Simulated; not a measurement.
# Pd2NdSi2, PBE: a self-consistent calculation at fixed positions

Program: an electronic-structure code (development build), plane waves with its own PAW datasets. The cell matches entry 1538950 of the Crystallography Open Database, at 0.966 times its volume per atom.

## Input

Lengths are in Å, energies in eV and positions fractional. Keys for the starting density, mixing and convergence are left out.

```yaml
crystal:
  lattice:
    - [-2.07711066, 2.07711066, 4.8881041]
    - [2.07711066, -2.07711066, 4.8881041]
    - [2.07711066, 2.07711066, -4.8881041]
  atoms:
    - { symbol: Pd, position: [0.75, 0.25, 0.5], spin: 1.0 }
    - { symbol: Pd, position: [0.25, 0.75, 0.5], spin: 1.0 }
    - { symbol: Nd, position: [0.0, 0.0, 0.0], spin: 3.0 }
    - { symbol: Si, position: [0.375, 0.375, 0.0] }
    - { symbol: Si, position: [0.625, 0.625, 0.0] }
kpoints:
  mp_grid: { grid: [5, 5, 6], shift: [0.0, 0.0, 0.0] }
magnetization:
  spin_polarized: true
scf:
  occupations: { method: fermi_dirac }
hamiltonian:
  pseudopotentials: { kind: paw }
  xc: pbe
basis:
  ecutwfc: 420
```

## Result

- Free energy: -22552.6041 eV per cell, -4510.5208 eV per atom (its zero depends on the PAW datasets)
- Energy extrapolated to zero smearing: -22552.5217 eV per cell
- Valence electrons: 58
- k-points at the start of the run: 76 (the crystal's symmetry wasn't imposed)
- Spin: collinear
- Total spin moment of the cell: about 3.3 μB

Electrons near each atom are the smooth valence density's integral over a sphere (radii in Å: Pd 1.40, Nd 1.40, Si 1.40). The spheres may overlap, only waves up to 11 Å⁻¹ are summed, and the values aren't ionic charges. The spin moments are the program's own, from other spheres that don't overlap.

| Atom | Electrons | Spin moment, μB |
|---|---|---|
| Pd 1 | 17.66 | 0.01 |
| Pd 2 | 17.66 | 0.01 |
| Nd 3 | 11.57 | 3.18 |
| Si 4 | 3.78 | 0.00 |
| Si 5 | 3.78 | 0.00 |

Long-wave Fourier components of the smooth valence density, as its integral over the cell times exp(-iG·r), in electrons:

| h k l | d, Å | Re | Im |
|---|---|---|---|
| 1 1 -1 | 4.888 | -20.0 | 0.00 |
| 0 1 0 | 3.823 | 5.87 | 0.00 |
| 0 1 -1 | 3.823 | 5.87 | 0.00 |
| 1 0 0 | 3.823 | 5.87 | 0.00 |
| 1 0 -1 | 3.823 | 5.87 | 0.00 |
| 0 0 1 | 2.938 | -14.5 | 0.00 |
| 1 -1 0 | 2.938 | -14.5 | 0.00 |
| 1 2 -2 | 2.564 | 6.08 | 0.00 |
| 1 2 -1 | 2.564 | 6.07 | 0.00 |
| 2 1 -2 | 2.564 | 6.08 | 0.00 |
| 2 1 -1 | 2.564 | 6.07 | 0.00 |
| 0 2 -1 | 2.518 | 24.9 | 0.00 |
| 1 1 0 | 2.518 | 24.9 | 0.00 |
| 1 1 -2 | 2.518 | 24.9 | 0.00 |

This state isn't known to be the ground state. An open f shell has many self-consistent states, and a run often ends in a higher one.
